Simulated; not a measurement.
# Sn, B3LYP5: a self-consistent calculation at fixed positions

Program: an electronic-structure code (development build), plane waves with its own PAW datasets. The system is an isolated atom, molecule or cluster in a periodic box.

## Input

Lengths are in Å, energies in eV and positions fractional. Keys for the starting density, mixing and convergence are left out.

```yaml
crystal:
  lattice:
    - [9.716407, 0.0, 0.0]
    - [0.0, 9.716407, 0.0]
    - [0.0, 0.0, 9.716407]
  atoms:
    - { symbol: Sn, position: [0.5, 0.5, 0.5], spin: 2.0 }
kpoints:
  mp_grid: { grid: [1, 1, 1], shift: [0, 0, 0] }
magnetization:
  spin_polarized: true
scf:
  occupations: { method: fermi_dirac }
hamiltonian:
  pseudopotentials: { kind: paw }
  xc: b3lyp5
basis:
  ecutwfc: 420
```

## Result

- Free energy: -6030.4152 eV per cell, -6030.4152 eV per atom (its zero depends on the PAW datasets)
- Energy extrapolated to zero smearing: -6030.4139 eV per cell
- Valence electrons: 14
- Spin: collinear
- Total spin moment of the cell: about 2.0 μB

Electrons near each atom are the smooth valence density's integral over a sphere (radii in Å: Sn 1.40). The spheres may overlap, only waves up to 11 Å⁻¹ are summed, and the values aren't ionic charges. The spin moments are the program's own, from other spheres that don't overlap.

| Atom | Electrons | Spin moment, μB |
|---|---|---|
| Sn 1 | 11.97 | 2.00 |

Long-wave Fourier components of the smooth valence density, as its integral over the cell times exp(-iG·r), in electrons:

| h k l | d, Å | Re | Im |
|---|---|---|---|
| 0 0 1 | 9.716 | -13.1 | 0.00 |
| 0 1 0 | 9.716 | -13.1 | 0.00 |
| 1 0 0 | 9.716 | -13.1 | 0.00 |
| 0 1 1 | 6.870 | 12.2 | 0.00 |
| 0 1 -1 | 6.870 | 12.3 | 0.00 |
| 1 0 1 | 6.870 | 12.3 | 0.00 |
| 1 0 -1 | 6.870 | 12.2 | 0.00 |
| 1 1 0 | 6.870 | 12.3 | 0.00 |
| 1 -1 0 | 6.870 | 12.2 | 0.00 |
| 1 1 1 | 5.610 | -11.6 | 0.00 |
| 1 1 -1 | 5.610 | -11.6 | 0.00 |
| 1 -1 1 | 5.610 | -11.6 | 0.00 |
| 1 -1 -1 | 5.610 | -11.4 | 0.00 |
| 0 0 2 | 4.858 | 10.9 | 0.00 |

This state isn't known to be the ground state.
